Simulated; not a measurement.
# O3Se2Co2La2, a composed functional: a self-consistent calculation at fixed positions

Program: an electronic-structure code (development build), plane waves with its own PAW datasets. The cell is strained, with displaced atoms. It was generated, and needn't be a real material.

## Input

Lengths are in Å, energies in eV and positions fractional. Keys for the starting density, mixing and convergence are left out.

```yaml
crystal:
  lattice:
    - [-0.046307, 4.050498, -0.050209]
    - [4.082257, -0.046307, -0.003645]
    - [2.026224, 2.115716, -9.082829]
  atoms:
    - { symbol: O, position: [0.246353, 0.743628, 0.50906] }
    - { symbol: O, position: [0.728869, 0.254752, 0.493759] }
    - { symbol: O, position: [0.472232, 0.50878, 0.99872] }
    - { symbol: Se, position: [0.139567, 0.116862, 0.805639] }
    - { symbol: Se, position: [0.873745, 0.905971, 0.18939] }
    - { symbol: Co, position: [0.033922, 0.549323, 0.981061] }
    - { symbol: Co, position: [0.482558, 0.004837, 0.988513] }
    - { symbol: La, position: [0.732833, 0.670291, 0.620746] }
    - { symbol: La, position: [0.316265, 0.319501, 0.38185] }
kpoints:
  mp_grid: { grid: [5, 5, 2], shift: [0.5, 0.0, 0.0] }
magnetization:
  spin_polarized: false
scf:
  occupations: { method: cold, width: 0.1683 }
  lower_state_search: "off"
hamiltonian:
  pseudopotentials: { kind: paw }
  xc: { exchange: r2scan, correlation: pbe }
basis:
  ecutwfc: 500
```

## Result

- Free energy: -35460.2514 eV per cell, -3940.0279 eV per atom (its zero depends on the PAW datasets)
- Energy extrapolated to zero smearing: -35460.2525 eV per cell
- Valence electrons: 106
- k-points at the start of the run: 26
- Spin: not polarised

Electrons near each atom are the smooth valence density's integral over a sphere (radii in Å: O 0.95, Se 1.40, Co 1.39, La 1.40). The spheres may overlap, only waves up to 11 Å⁻¹ are summed, and the values aren't ionic charges.

| Atom | Electrons |
|---|---|
| O 1 | 5.86 |
| O 2 | 5.84 |
| O 3 | 5.70 |
| Se 4 | 15.20 |
| Se 5 | 15.09 |
| Co 6 | 16.69 |
| Co 7 | 16.50 |
| La 8 | 8.41 |
| La 9 | 8.37 |

Long-wave Fourier components of the smooth valence density, as its integral over the cell times exp(-iG·r), in electrons:

| h k l | d, Å | Re | Im |
|---|---|---|---|
| 0 0 1 | 9.054 | 23.5 | 3.52 |
| 0 0 2 | 4.527 | 25.8 | 4.80 |
| 0 1 1 | 3.983 | 13.4 | 2.21 |
| 0 1 0 | 3.980 | 9.82 | 2.56 |
| 1 0 1 | 3.972 | 14.4 | -4.51 |
| 1 0 0 | 3.930 | 8.11 | -5.67 |
| 1 0 2 | 3.402 | 3.15 | -5.58 |
| 0 1 2 | 3.385 | -0.10 | 2.94 |
| 0 1 -1 | 3.377 | -0.62 | 5.45 |
| 1 0 -1 | 3.324 | -7.99 | -6.13 |
| 0 0 3 | 3.018 | 5.00 | 6.47 |
| 1 -1 0 | 2.908 | -0.85 | -3.36 |
| 1 1 1 | 2.842 | -0.55 | -0.04 |
| 1 -1 1 | 2.782 | -4.22 | -2.33 |

This state isn't known to be the ground state.
